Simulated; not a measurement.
# Cl4In2Zn, a composed functional: a self-consistent calculation at fixed positions

Program: an electronic-structure code (development build), plane waves with its own PAW datasets. The cell is a known structure type with other elements put in, at an estimated volume. It was generated, and needn't be a real material.

## Input

Lengths are in Å, energies in eV and positions fractional. Keys for the starting density, mixing and convergence are left out.

```yaml
crystal:
  lattice:
    - [0.0, 5.683698, 0.0]
    - [5.683698, 0.0, 0.0]
    - [2.841849, 2.841849, -5.682703]
  atoms:
    - { symbol: Cl, position: [0.35, 0.39, 0.74] }
    - { symbol: Cl, position: [0.61, 0.09, 0.26] }
    - { symbol: Cl, position: [0.91, 0.87, 0.74] }
    - { symbol: Cl, position: [0.13, 0.65, 0.26] }
    - { symbol: In, position: [0.75, 0.25, 0.5] }
    - { symbol: Zn, position: [0.0, 0.0, 0.0] }
    - { symbol: In, position: [0.5, 0.5, 0.0] }
kpoints:
  mp_grid: { grid: [2, 2, 2], shift: [0, 0, 0] }
magnetization:
  spin_polarized: false
scf:
  occupations: { method: fermi_dirac, width: 0.0221 }
hamiltonian:
  pseudopotentials: { kind: paw }
  xc: { exchange: pbe, correlation: pbe, exx: { coeff: 0.085 } }
basis:
  ecutwfc: 420
```

## Result

The hybrid ran on the mesh above. Its free energy and density were then corrected to a 4×4×3 mesh, by adding the change that a PBE run showed between the two meshes.

- Free energy: -18838.5096 eV per cell, -2691.2157 eV per atom (its zero depends on the PAW datasets)
- Valence electrons: 66
- k-points at the start of the run: 4
- Spin: not polarised

Electrons near each atom are the smooth valence density's integral over a sphere (radii in Å: Cl 1.28, In 1.40, Zn 1.40). The spheres may overlap, only waves up to 11 Å⁻¹ are summed, and the values aren't ionic charges.

| Atom | Electrons |
|---|---|
| Cl 1 | 6.28 |
| Cl 2 | 6.28 |
| Cl 3 | 6.28 |
| Cl 4 | 6.28 |
| In 5 | 11.53 |
| Zn 6 | 11.00 |
| In 7 | 11.53 |

Long-wave Fourier components of the smooth valence density, as its integral over the cell times exp(-iG·r), in electrons:

| h k l | d, Å | Re | Im |
|---|---|---|---|
| 0 0 1 | 5.683 | 9.03 | 0.00 |
| 0 1 0 | 5.083 | 0.76 | -8.35 |
| 0 1 1 | 5.083 | 0.76 | 8.35 |
| 1 0 0 | 5.083 | 0.76 | 8.35 |
| 1 0 1 | 5.083 | 0.76 | -8.35 |
| 1 1 1 | 4.019 | 9.19 | 0.00 |
| 1 -1 0 | 4.019 | 9.19 | 0.00 |
| 1 1 0 | 3.281 | 25.1 | 15.5 |
| 1 1 2 | 3.281 | 25.1 | -15.5 |
| 1 -1 1 | 3.281 | 25.1 | 15.5 |
| 1 -1 -1 | 3.281 | 25.1 | -15.5 |
| 0 1 2 | 3.152 | -0.13 | -9.09 |
| 0 1 -1 | 3.152 | -0.13 | 9.09 |
| 1 0 2 | 3.152 | -0.13 | 9.09 |

This state isn't known to be the ground state.
